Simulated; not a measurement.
# P, PBE: a self-consistent calculation at fixed positions

Program: an electronic-structure code (development build), plane waves with its own PAW datasets. The system is an isolated atom, molecule or cluster in a periodic box.

## Input

Lengths are in Å, energies in eV and positions fractional. Keys for the starting density, mixing and convergence are left out.

```yaml
crystal:
  lattice:
    - [11.091007, 0.0, 0.0]
    - [0.0, 11.055108, 0.0]
    - [0.0, 0.0, 11.344147]
  atoms:
    - { symbol: P, position: [0.5, 0.5, 0.5], spin: 3.0 }
kpoints:
  mp_grid: { grid: [1, 1, 1], shift: [0.0, 0.0, 0.0] }
magnetization:
  spin_polarized: true
scf:
  occupations: { method: gaussian, width: 0.0303 }
hamiltonian:
  pseudopotentials: { kind: paw }
  xc: pbe
basis:
  ecutwfc: 420
```

## Result

- Free energy: -752.1988 eV per cell, -752.1988 eV per atom (its zero depends on the PAW datasets)
- Energy extrapolated to zero smearing: -752.1988 eV per cell
- Valence electrons: 5
- k-points at the start of the run: 1
- Spin: collinear
- Total spin moment of the cell: about 3.0 μB

Electrons near each atom are the smooth valence density's integral over a sphere (radii in Å: P 1.39). The spheres may overlap, only waves up to 11 Å⁻¹ are summed, and the values aren't ionic charges. The spin moments are the program's own, from other spheres that don't overlap.

| Atom | Electrons | Spin moment, μB |
|---|---|---|
| P 1 | 3.73 | 3.00 |

Long-wave Fourier components of the smooth valence density, as its integral over the cell times exp(-iG·r), in electrons:

| h k l | d, Å | Re | Im |
|---|---|---|---|
| 0 0 1 | 11.344 | -4.62 | 0.00 |
| 1 0 0 | 11.091 | -4.60 | 0.00 |
| 0 1 0 | 11.055 | -4.60 | 0.00 |
| 1 0 1 | 7.931 | 4.25 | 0.00 |
| 1 0 -1 | 7.931 | 4.25 | 0.00 |
| 0 1 1 | 7.917 | 4.25 | 0.00 |
| 0 1 -1 | 7.917 | 4.25 | 0.00 |
| 1 1 0 | 7.830 | 4.23 | 0.00 |
| 1 -1 0 | 7.830 | 4.23 | 0.00 |
| 1 1 1 | 6.444 | -3.92 | 0.00 |
| 1 1 -1 | 6.444 | -3.92 | 0.00 |
| 1 -1 1 | 6.444 | -3.92 | 0.00 |
| 1 -1 -1 | 6.444 | -3.92 | 0.00 |
| 0 0 2 | 5.672 | 3.65 | 0.00 |

This state isn't known to be the ground state.
